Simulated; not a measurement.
# RhLi, a composed functional: a self-consistent calculation at fixed positions

Program: an electronic-structure code (development build), plane waves with its own PAW datasets. The cell is a known structure type with other elements put in, then strained and with its atoms displaced. It was generated, and needn't be a real material.

## Input

Lengths are in Å, energies in eV and positions fractional. Keys for the starting density, mixing and convergence are left out.

```yaml
crystal:
  lattice:
    - [2.686393, 0.008942, 0.040081]
    - [-1.335452, 2.347864, -0.000564]
    - [0.061586, 0.034555, 4.155118]
  atoms:
    - { symbol: Rh, position: [0.125155, 0.657686, 0.522047] }
    - { symbol: Li, position: [0.942691, 0.945519, 0.97068] }
kpoints:
  mp_grid: { grid: [5, 5, 3], shift: [0, 0, 0] }
magnetization:
  spin_polarized: false
scf:
  occupations: { method: gaussian, width: 0.0925 }
hamiltonian:
  pseudopotentials: { kind: paw }
  xc: { exchange: pbe, correlation: pbe, exx: { coeff: 0.13 } }
basis:
  ecutwfc: 420
```

## Result

The hybrid ran on the mesh above. Its free energy and density were then corrected to a 8×8×4 mesh, by adding the change that a PBE run showed between the two meshes.

- Free energy: -6608.3354 eV per cell, -3304.1677 eV per atom (its zero depends on the PAW datasets)
- Valence electrons: 20
- k-points at the start of the run: 38
- Spin: not polarised

Electrons near each atom are the smooth valence density's integral over a sphere (radii in Å: Rh 1.40, Li 1.40). The spheres may overlap, only waves up to 11 Å⁻¹ are summed, and the values aren't ionic charges.

| Atom | Electrons |
|---|---|
| Rh 1 | 16.33 |
| Li 2 | 3.39 |

Long-wave Fourier components of the smooth valence density, as its integral over the cell times exp(-iG·r), in electrons:

| h k l | d, Å | Re | Im |
|---|---|---|---|
| 0 0 1 | 4.153 | -10.9 | 2.26 |
| 0 1 0 | 2.352 | -3.04 | 7.57 |
| 1 0 0 | 2.338 | 7.43 | -5.33 |
| 1 -1 0 | 2.326 | -6.46 | -1.66 |
| 0 0 2 | 2.077 | 7.96 | -1.34 |
| 1 0 1 | 2.068 | -2.92 | 6.42 |
| 0 1 1 | 2.061 | 4.28 | -5.55 |
| 1 -1 1 | 2.045 | 8.38 | 0.75 |
| 0 1 -1 | 2.032 | 6.00 | -4.91 |
| 1 -1 -1 | 2.014 | 7.81 | 2.03 |
| 1 0 -1 | 2.009 | -3.89 | 4.30 |
| 1 0 2 | 1.580 | 3.02 | -2.84 |
| 0 1 2 | 1.570 | -0.28 | 4.78 |
| 1 -1 2 | 1.563 | -2.94 | 0.78 |

This state isn't known to be the ground state.
